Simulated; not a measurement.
# Tl4Pb2Hf2S8, PBE: a self-consistent calculation at fixed positions

Program: an electronic-structure code (development build), plane waves with its own PAW datasets. The cell is a slab in vacuum. It was generated, and needn't be a real material.

## Input

Lengths are in Å, energies in eV and positions fractional. Keys for the starting density, mixing and convergence are left out.

```yaml
crystal:
  lattice:
    - [8.787834, 0.0, 0.0]
    - [1.936661, 6.476124, 0.0]
    - [0.0, 0.0, 24.67579176]
  atoms:
    - { symbol: Tl, position: [0.702914, 0.722809, 0.47646354] }
    - { symbol: Tl, position: [0.969817, 0.587734, 0.62599536] }
    - { symbol: Tl, position: [0.583862, 0.206203, 0.40384094] }
    - { symbol: Tl, position: [0.826455, 0.184779, 0.55125925] }
    - { symbol: Pb, position: [0.444898, 0.620094, 0.62660514] }
    - { symbol: Pb, position: [0.340824, 0.140592, 0.55126288] }
    - { symbol: Hf, position: [0.206903, 0.699621, 0.47214784] }
    - { symbol: Hf, position: [0.079958, 0.214197, 0.40026367] }
    - { symbol: S, position: [0.348685, 0.956105, 0.44376585] }
    - { symbol: S, position: [0.069388, 0.435684, 0.50305689] }
    - { symbol: S, position: [0.940566, 0.973191, 0.44092627] }
    - { symbol: S, position: [0.252191, 0.475806, 0.38043966] }
    - { symbol: S, position: [0.483897, 0.431748, 0.50927097] }
    - { symbol: S, position: [0.171296, 0.83523, 0.56661057] }
    - { symbol: S, position: [0.833273, 0.447903, 0.37339486] }
    - { symbol: S, position: [0.641401, 0.912832, 0.60529121] }
kpoints:
  mp_grid: { grid: [2, 3, 1], shift: [0.5, 0.0, 0.0] }
magnetization:
  spin_polarized: false
scf:
  occupations: { method: fermi_dirac }
hamiltonian:
  pseudopotentials: { kind: paw }
  xc: pbe
basis:
  ecutwfc: 420
efield:
  axis: 3
  dipole_correction: true
  amplitude: 0.079
```

## Result

- Free energy: -108258.6025 eV per cell, -6766.1627 eV per atom (its zero depends on the PAW datasets)
- Energy extrapolated to zero smearing: -108258.5933 eV per cell
- Valence electrons: 180
- k-points at the start of the run: 3
- Spin: not polarised

Electrons near each atom are the smooth valence density's integral over a sphere (radii in Å: Tl 1.40, Pb 1.40, Hf 1.40, S 1.32). The spheres may overlap, only waves up to 11 Å⁻¹ are summed, and the values aren't ionic charges.

| Atom | Electrons |
|---|---|
| Tl 1 | 11.15 |
| Tl 2 | 11.12 |
| Tl 3 | 11.15 |
| Tl 4 | 11.13 |
| Pb 5 | 11.80 |
| Pb 6 | 11.87 |
| Hf 7 | 23.85 |
| Hf 8 | 23.79 |
| S 9 | 5.35 |
| S 10 | 5.29 |
| S 11 | 5.33 |
| S 12 | 5.24 |
| S 13 | 5.23 |
| S 14 | 5.32 |
| S 15 | 5.26 |
| S 16 | 5.10 |

Long-wave Fourier components of the smooth valence density, as its integral over the cell times exp(-iG·r), in electrons:

| h k l | d, Å | Re | Im |
|---|---|---|---|
| 0 0 1 | 24.676 | -155 | -7.49 |
| 0 0 2 | 12.338 | 93.6 | 15.0 |
| 1 0 0 | 8.419 | 15.7 | -26.6 |
| 0 0 3 | 8.225 | -25.6 | -21.0 |
| 1 0 1 | 7.968 | -19.2 | 12.9 |
| 1 0 -1 | 7.968 | -7.04 | 36.7 |
| 1 0 2 | 6.955 | 17.1 | -1.38 |
| 1 0 -2 | 6.955 | -4.07 | -38.5 |
| 0 1 0 | 6.476 | -9.54 | -2.84 |
| 0 1 1 | 6.264 | -16.6 | -4.39 |
| 0 1 -1 | 6.264 | 26.6 | 5.74 |
| 0 0 4 | 6.169 | -20.1 | 22.4 |
| 1 1 0 | 6.037 | 5.99 | -4.36 |
| 1 0 3 | 5.884 | -11.1 | -4.14 |

This state isn't known to be the ground state.
